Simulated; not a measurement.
# Ta2B4W4, a composed functional: a self-consistent calculation at fixed positions

Program: an electronic-structure code (development build), plane waves with its own PAW datasets. The cell is a known structure type with other elements put in, at an estimated volume. It was generated, and needn't be a real material.

## Input

Lengths are in Å, energies in eV and positions fractional. Keys for the starting density, mixing and convergence are left out.

```yaml
crystal:
  lattice:
    - [5.870799, 0.0, 0.0]
    - [0.0, 5.870799, 0.0]
    - [0.0, 0.0, 3.206313]
  atoms:
    - { symbol: Ta, position: [0.0, 0.0, 0.0] }
    - { symbol: Ta, position: [0.5, 0.5, 0.0] }
    - { symbol: B, position: [0.39, 0.89, 0.0] }
    - { symbol: B, position: [0.11, 0.39, 0.0] }
    - { symbol: B, position: [0.61, 0.11, 0.0] }
    - { symbol: B, position: [0.89, 0.61, 0.0] }
    - { symbol: W, position: [0.18, 0.68, 0.5] }
    - { symbol: W, position: [0.32, 0.18, 0.5] }
    - { symbol: W, position: [0.82, 0.32, 0.5] }
    - { symbol: W, position: [0.68, 0.82, 0.5] }
kpoints:
  mp_grid: { grid: [2, 2, 4], shift: [0, 0, 0] }
magnetization:
  spin_polarized: false
scf:
  occupations: { method: methfessel_paxton, width: 0.2614 }
hamiltonian:
  pseudopotentials: { kind: paw }
  xc: { preset: r2scan0, exx: 0.311 }
basis:
  ecutwfc: 500
```

## Result

The hybrid ran on the mesh above. Its free energy and density were then corrected to a 3×3×6 mesh, by adding the change that an r2SCAN run showed between the two meshes.

- Free energy: -62076.4994 eV per cell, -6207.6499 eV per atom (its zero depends on the PAW datasets)
- Valence electrons: 94
- k-points at the start of the run: 9
- Spin: not polarised

Electrons near each atom are the smooth valence density's integral over a sphere (radii in Å: Ta 1.40, B 1.15, W 1.40). The spheres may overlap, only waves up to 11 Å⁻¹ are summed, and the values aren't ionic charges.

| Atom | Electrons |
|---|---|
| Ta 1 | 11.99 |
| Ta 2 | 11.99 |
| B 3 | 3.31 |
| B 4 | 3.31 |
| B 5 | 3.31 |
| B 6 | 3.31 |
| W 7 | 12.91 |
| W 8 | 12.91 |
| W 9 | 12.91 |
| W 10 | 12.91 |

Long-wave Fourier components of the smooth valence density, as its integral over the cell times exp(-iG·r), in electrons:

| h k l | d, Å | Re | Im |
|---|---|---|---|
| 1 1 0 | 4.151 | 6.16 | 0.00 |
| 1 -1 0 | 4.151 | 6.16 | 0.00 |
| 0 0 1 | 3.206 | -11.3 | 0.00 |
| 0 2 0 | 2.935 | -4.33 | 0.00 |
| 2 0 0 | 2.935 | -4.33 | 0.00 |
| 1 2 0 | 2.626 | -14.4 | 0.00 |
| 1 -2 0 | 2.626 | 14.4 | 0.00 |
| 2 1 0 | 2.626 | 14.4 | 0.00 |
| 2 -1 0 | 2.626 | -14.4 | 0.00 |
| 1 1 1 | 2.538 | 12.3 | 0.00 |
| 1 1 -1 | 2.538 | 12.3 | 0.00 |
| 1 -1 1 | 2.538 | 12.3 | 0.00 |
| 1 -1 -1 | 2.538 | 12.3 | 0.00 |
| 0 2 1 | 2.165 | 19.9 | 0.00 |

This state isn't known to be the ground state.
